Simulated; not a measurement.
# Nd2S2, PBE: a self-consistent calculation at fixed positions

Program: an electronic-structure code (development build), plane waves with its own PAW datasets. The cell is strained, with displaced atoms. It was generated, and needn't be a real material.

## Input

Lengths are in Å, energies in eV and positions fractional. Keys for the starting density, mixing and convergence are left out.

```yaml
crystal:
  lattice:
    - [-2.719374, 5.644845, 2.819508]
    - [2.827675, 0.035029, 2.857752]
    - [2.801889, 2.833272, 0.060816]
  atoms:
    - { symbol: Nd, position: [0.982778, 0.942106, 0.959698], spin: 3, spin_axis: [0.40421, 0.8975, 0.17638] }
    - { symbol: Nd, position: [0.549321, 0.51511, 0.062819], spin: 3, spin_axis: [-0.93031, -0.30995, 0.1961] }
    - { symbol: S, position: [0.297588, 0.76321, 0.482785] }
    - { symbol: S, position: [0.748436, 0.189069, 0.595641] }
kpoints:
  mp_grid: { grid: [3, 5, 6], shift: [0.5, 0.0, 0.5] }
magnetization:
  noncollinear: true
  spin_orbit: false
scf:
  occupations: { method: fermi_dirac }
hamiltonian:
  pseudopotentials: { kind: paw }
  xc: pbe
basis:
  ecutwfc: 420
```

## Result

- Free energy: -16472.5268 eV per cell, -4118.1317 eV per atom (its zero depends on the PAW datasets)
- Energy extrapolated to zero smearing: -16472.3853 eV per cell
- Valence electrons: 40
- k-points at the start of the run: 45
- Spin: spinor wavefunctions
- Total spin moment of the cell: about (-4.1, 5.1, 3.1) μB

Electrons near each atom are the smooth valence density's integral over a sphere (radii in Å: Nd 1.40, S 1.32). The spheres may overlap, only waves up to 11 Å⁻¹ are summed, and the values aren't ionic charges. The spin moments are the program's own, under a smooth weight round each atom that overlaps its neighbours', so an atom can show some of a neighbour's spin and they needn't add up to the total.

| Atom | Electrons | Spin moment (x, y, z), μB |
|---|---|---|
| Nd 1 | 11.79 | -1.79, 2.22, 1.35 |
| Nd 2 | 11.84 | -1.73, 2.16, 1.30 |
| S 3 | 5.45 | 0.01, -0.01, -0.01 |
| S 4 | 5.81 | -0.04, 0.05, 0.03 |

Long-wave Fourier components of the smooth valence density, as its integral over the cell times exp(-iG·r), in electrons:

| h k l | d, Å | Re | Im |
|---|---|---|---|
| 1 0 0 | 6.432 | -1.09 | 5.02 |
| 0 1 1 | 3.408 | 0.28 | 7.99 |
| 0 1 0 | 3.404 | 1.03 | 3.73 |
| 1 0 1 | 3.383 | 0.11 | 8.19 |
| 1 1 1 | 3.300 | 4.59 | 1.09 |
| 1 -1 0 | 3.246 | 8.34 | -1.61 |
| 2 0 0 | 3.216 | 7.33 | -0.95 |
| 0 0 1 | 3.206 | 8.16 | 0.45 |
| 2 0 1 | 2.819 | 12.7 | -4.87 |
| 1 1 0 | 2.817 | 15.4 | 0.41 |
| 1 -1 -1 | 2.787 | 15.7 | -2.07 |
| 2 1 1 | 2.618 | 1.96 | 8.70 |
| 2 -1 0 | 2.566 | 0.88 | 1.75 |
| 1 0 -1 | 2.536 | 1.86 | -1.06 |

This state isn't known to be the ground state. An open f shell has many self-consistent states, and a run often ends in a higher one.
